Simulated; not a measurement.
# ZrF6Cs2, r2SCAN: a self-consistent calculation at fixed positions

Program: an electronic-structure code (development build), plane waves with its own PAW datasets. The cell is a slab in vacuum. It was generated, and needn't be a real material.

## Input

Lengths are in Å, energies in eV and positions fractional. Keys for the starting density, mixing and convergence are left out.

```yaml
crystal:
  lattice:
    - [6.412931, 0.0, 0.0]
    - [-3.336822, -7.577148, 0.0]
    - [0.0, 0.0, 11.46193]
  atoms:
    - { symbol: Zr, position: [0.9724, 0.934825, 0.068465] }
    - { symbol: F, position: [0.634311, 0.733538, 0.054455] }
    - { symbol: F, position: [0.000932, 0.96633, 0.224942] }
    - { symbol: F, position: [0.110878, 0.744991, 0.070894] }
    - { symbol: F, position: [0.277721, 0.089455, 0.065065] }
    - { symbol: F, position: [0.781246, 0.077764, 0.064131] }
    - { symbol: F, position: [0.703231, 0.38832, 0.229982] }
    - { symbol: Cs, position: [0.179114, 0.388172, 0.1803] }
    - { symbol: Cs, position: [0.463028, 0.959811, 0.27936] }
kpoints:
  mp_grid: { grid: [3, 3, 1], shift: [0.5, 0.5, 0.0] }
magnetization:
  spin_polarized: false
scf:
  occupations: { method: fermi_dirac }
  lower_state_search: "off"
hamiltonian:
  pseudopotentials: { kind: paw }
  xc: r2scan
basis:
  ecutwfc: 500
```

## Result

- Free energy: -20436.0723 eV per cell, -2270.6747 eV per atom (its zero depends on the PAW datasets)
- Energy extrapolated to zero smearing: -20436.0723 eV per cell
- Valence electrons: 72
- k-points at the start of the run: 5
- Spin: not polarised

Electrons near each atom are the smooth valence density's integral over a sphere (radii in Å: Zr 1.40, F 0.96, Cs 1.40). The spheres may overlap, only waves up to 11 Å⁻¹ are summed, and the values aren't ionic charges.

| Atom | Electrons |
|---|---|
| Zr 1 | 10.75 |
| F 2 | 6.70 |
| F 3 | 6.83 |
| F 4 | 6.71 |
| F 5 | 6.80 |
| F 6 | 6.73 |
| F 7 | 6.65 |
| Cs 8 | 6.67 |
| Cs 9 | 6.67 |

Long-wave Fourier components of the smooth valence density, as its integral over the cell times exp(-iG·r), in electrons:

| h k l | d, Å | Re | Im |
|---|---|---|---|
| 0 0 1 | 11.462 | 39.9 | -44.8 |
| 0 1 0 | 7.577 | 22.6 | 4.85 |
| 0 1 1 | 6.321 | 13.5 | -3.54 |
| 0 1 -1 | 6.321 | 16.1 | 18.1 |
| 1 -1 0 | 5.942 | 9.37 | -4.62 |
| 1 0 0 | 5.869 | 10.9 | 1.88 |
| 0 0 2 | 5.731 | 1.60 | -32.7 |
| 1 -1 1 | 5.275 | 7.60 | -3.91 |
| 1 -1 -1 | 5.275 | 15.7 | 1.97 |
| 1 0 1 | 5.224 | 11.9 | -4.58 |
| 1 0 -1 | 5.224 | 10.3 | 6.62 |
| 0 1 2 | 4.571 | 11.7 | 1.70 |
| 0 1 -2 | 4.571 | 5.49 | 19.6 |
| 1 -1 2 | 4.125 | 5.94 | -7.24 |

This state isn't known to be the ground state.
